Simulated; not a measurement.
# P2Ir2Ba, PBEsol: a self-consistent calculation at fixed positions

Program: an electronic-structure code (development build), plane waves with its own PAW datasets. The cell is strained, with displaced atoms. It was generated, and needn't be a real material.

## Input

Lengths are in Å, energies in eV and positions fractional. Keys for the starting density, mixing and convergence are left out.

```yaml
crystal:
  lattice:
    - [-0.024612, 3.930858, -0.158816]
    - [4.114586, -0.024612, -0.108194]
    - [2.21734, 2.206119, -6.179821]
  atoms:
    - { symbol: P, position: [0.406877, 0.437451, 0.229214] }
    - { symbol: P, position: [0.717494, 0.630884, 0.722752] }
    - { symbol: Ir, position: [0.824877, 0.270373, 0.43907] }
    - { symbol: Ir, position: [0.237194, 0.762233, 0.494307] }
    - { symbol: Ba, position: [0.024795, 0.031615, 0.988317] }
kpoints:
  mp_grid: { grid: [5, 5, 3], shift: [0.0, 0.0, 0.5] }
magnetization:
  spin_polarized: false
scf:
  occupations: { method: fermi_dirac }
  lower_state_search: "off"
hamiltonian:
  pseudopotentials: { kind: paw }
  xc: pbesol
basis:
  ecutwfc: 420
```

## Result

- Free energy: -30942.8348 eV per cell, -6188.5670 eV per atom (its zero depends on the PAW datasets)
- Energy extrapolated to zero smearing: -30942.7883 eV per cell
- Valence electrons: 54
- k-points at the start of the run: 38
- Spin: not polarised

Electrons near each atom are the smooth valence density's integral over a sphere (radii in Å: P 1.39, Ir 1.40, Ba 1.40). The spheres may overlap, only waves up to 11 Å⁻¹ are summed, and the values aren't ionic charges.

| Atom | Electrons |
|---|---|
| P 1 | 4.99 |
| P 2 | 5.18 |
| Ir 3 | 16.13 |
| Ir 4 | 16.28 |
| Ba 5 | 7.47 |

Long-wave Fourier components of the smooth valence density, as its integral over the cell times exp(-iG·r), in electrons:

| h k l | d, Å | Re | Im |
|---|---|---|---|
| 0 0 1 | 6.024 | -21.2 | -5.53 |
| 0 1 1 | 3.957 | -1.51 | -0.86 |
| 0 1 0 | 3.825 | -0.02 | 0.01 |
| 1 0 1 | 3.822 | -1.75 | 0.57 |
| 1 0 0 | 3.641 | 8.38 | -0.91 |
| 0 0 2 | 3.012 | 17.0 | 6.99 |
| 0 1 2 | 2.956 | 12.1 | 2.05 |
| 1 0 2 | 2.929 | 3.78 | -0.50 |
| 1 -1 0 | 2.859 | -12.3 | 1.29 |
| 1 1 1 | 2.815 | -12.8 | -0.58 |
| 0 1 -1 | 2.796 | 7.93 | -2.54 |
| 1 0 -1 | 2.696 | -2.78 | 1.35 |
| 1 1 2 | 2.651 | 19.7 | 1.60 |
| 1 -1 1 | 2.605 | 20.2 | 2.26 |

This state isn't known to be the ground state.
